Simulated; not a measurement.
# Sn4Cu4La2, PBE: a self-consistent calculation at fixed positions

Program: an electronic-structure code (development build), plane waves with its own PAW datasets. The cell is disordered. It was generated, and needn't be a real material.

## Input

Lengths are in Å, energies in eV and positions fractional. Keys for the starting density, mixing and convergence are left out.

```yaml
crystal:
  lattice:
    - [5.639597, 0.149302, 0.076348]
    - [-0.735124, 5.90326, -0.149141]
    - [-0.278373, 0.440705, 6.259176]
  atoms:
    - { symbol: Sn, position: [0.69988, 0.584299, 0.646511] }
    - { symbol: Sn, position: [0.660052, 0.31069, 0.339614] }
    - { symbol: Cu, position: [0.860878, 0.542798, 0.027568] }
    - { symbol: Cu, position: [0.226476, 0.588717, 0.795325] }
    - { symbol: La, position: [0.161622, 0.112049, 0.559293] }
    - { symbol: La, position: [0.275067, 0.632735, 0.321559] }
    - { symbol: Sn, position: [0.655344, 0.010838, 0.662876] }
    - { symbol: Sn, position: [0.070805, 0.152139, 0.038019] }
    - { symbol: Cu, position: [0.495987, 0.285629, 0.912771] }
    - { symbol: Cu, position: [0.650872, 0.954206, 0.128128] }
kpoints:
  mp_grid: { grid: [3, 3, 3], shift: [0.0, 0.0, 0.5] }
magnetization:
  spin_polarized: false
scf:
  occupations: { method: fermi_dirac }
  lower_state_search: "off"
hamiltonian:
  pseudopotentials: { kind: paw }
  xc: pbe
basis:
  ecutwfc: 420
```

## Result

- Free energy: -63095.3566 eV per cell, -6309.5357 eV per atom (its zero depends on the PAW datasets)
- Energy extrapolated to zero smearing: -63095.2505 eV per cell
- Valence electrons: 154
- k-points at the start of the run: 14
- Spin: not polarised

Electrons near each atom are the smooth valence density's integral over a sphere (radii in Å: Sn 1.40, Cu 1.40, La 1.40). The spheres may overlap, only waves up to 11 Å⁻¹ are summed, and the values aren't ionic charges.

| Atom | Electrons |
|---|---|
| Sn 1 | 12.55 |
| Sn 2 | 12.65 |
| Cu 3 | 18.62 |
| Cu 4 | 18.41 |
| La 5 | 8.42 |
| La 6 | 8.34 |
| Sn 7 | 12.61 |
| Sn 8 | 12.34 |
| Cu 9 | 18.76 |
| Cu 10 | 18.47 |

Long-wave Fourier components of the smooth valence density, as its integral over the cell times exp(-iG·r), in electrons:

| h k l | d, Å | Re | Im |
|---|---|---|---|
| 0 0 1 | 6.271 | 30.0 | 12.8 |
| 0 1 0 | 5.916 | -14.1 | -13.0 |
| 1 0 0 | 5.614 | -16.8 | 20.9 |
| 0 1 1 | 4.409 | -10.4 | -22.5 |
| 1 -1 0 | 4.283 | -12.4 | -1.89 |
| 1 0 -1 | 4.234 | -10.4 | 9.09 |
| 0 1 -1 | 4.205 | -2.59 | 7.02 |
| 1 0 1 | 4.133 | 20.0 | 1.00 |
| 1 1 0 | 3.889 | -8.10 | 19.6 |
| 1 -1 -1 | 3.627 | -5.40 | -10.5 |
| 1 -1 1 | 3.453 | -0.96 | -0.51 |
| 1 1 1 | 3.327 | -29.5 | 11.1 |
| 1 1 -1 | 3.284 | -4.83 | 8.13 |
| 0 0 2 | 3.136 | 5.78 | -10.2 |

This state isn't known to be the ground state.
